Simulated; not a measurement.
# O8W2Na4, PBE: a self-consistent calculation at fixed positions

Program: an electronic-structure code (development build), plane waves with its own PAW datasets. The cell matches entry 2240656 of the Crystallography Open Database, at 1.010 times its volume per atom.

## Input

Lengths are in Å, energies in eV and positions fractional. Keys for the starting density, mixing and convergence are left out.

```yaml
crystal:
  lattice:
    - [0.0, 4.580449, 4.580449]
    - [4.580449, 0.0, 4.580449]
    - [4.580449, 4.580449, 0.0]
  atoms:
    - { symbol: O, position: [0.26225, 0.26225, 0.26225] }
    - { symbol: O, position: [0.28674, 0.73775, 0.73775] }
    - { symbol: O, position: [0.26225, 0.26225, 0.71326] }
    - { symbol: O, position: [0.73775, 0.28674, 0.73775] }
    - { symbol: O, position: [0.71326, 0.26225, 0.26225] }
    - { symbol: O, position: [0.73775, 0.73775, 0.73775] }
    - { symbol: O, position: [0.26225, 0.71326, 0.26225] }
    - { symbol: O, position: [0.73775, 0.73775, 0.28674] }
    - { symbol: W, position: [0.375, 0.375, 0.375] }
    - { symbol: W, position: [0.625, 0.625, 0.625] }
    - { symbol: Na, position: [0.0, 0.0, 0.0] }
    - { symbol: Na, position: [0.5, 0.0, 0.0] }
    - { symbol: Na, position: [0.0, 0.0, 0.5] }
    - { symbol: Na, position: [0.0, 0.5, 0.0] }
kpoints:
  mp_grid: { grid: [4, 4, 4], shift: [0.0, 0.0, 0.0] }
magnetization:
  spin_polarized: false
scf:
  occupations: { method: fermi_dirac }
  lower_state_search: "off"
hamiltonian:
  pseudopotentials: { kind: paw }
  xc: pbe
basis:
  ecutwfc: 420
```

## Result

- Free energy: -31265.4396 eV per cell, -2233.2457 eV per atom (its zero depends on the PAW datasets)
- Energy extrapolated to zero smearing: -31265.4396 eV per cell
- Valence electrons: 112
- k-points at the start of the run: 8
- Spin: not polarised

Electrons near each atom are the smooth valence density's integral over a sphere (radii in Å: O 0.95, W 1.40, Na 1.40). The spheres may overlap, only waves up to 11 Å⁻¹ are summed, and the values aren't ionic charges.

| Atom | Electrons |
|---|---|
| O 1 | 5.76 |
| O 2 | 5.76 |
| O 3 | 5.76 |
| O 4 | 5.76 |
| O 5 | 5.76 |
| O 6 | 5.76 |
| O 7 | 5.76 |
| O 8 | 5.76 |
| W 9 | 14.00 |
| W 10 | 14.00 |
| Na 11 | 8.37 |
| Na 12 | 8.37 |
| Na 13 | 8.37 |
| Na 14 | 8.37 |

Long-wave Fourier components of the smooth valence density, as its integral over the cell times exp(-iG·r), in electrons:

| h k l | d, Å | Re | Im |
|---|---|---|---|
| 0 0 1 | 5.289 | -4.60 | 0.00 |
| 0 1 0 | 5.289 | -4.60 | 0.00 |
| 1 0 0 | 5.289 | -4.60 | 0.00 |
| 1 1 1 | 5.289 | 4.60 | 0.00 |
| 0 1 -1 | 3.239 | 16.2 | 0.00 |
| 1 0 -1 | 3.239 | 16.2 | 0.00 |
| 1 1 2 | 3.239 | -16.2 | 0.00 |
| 1 2 1 | 3.239 | -16.2 | 0.00 |
| 1 -1 0 | 3.239 | 16.2 | 0.00 |
| 2 1 1 | 3.239 | -16.2 | 0.00 |
| 0 1 2 | 2.762 | 23.6 | 0.00 |
| 0 2 1 | 2.762 | 23.6 | 0.00 |
| 1 0 2 | 2.762 | 23.6 | 0.00 |
| 1 1 -1 | 2.762 | -23.6 | 0.00 |

This state isn't known to be the ground state.
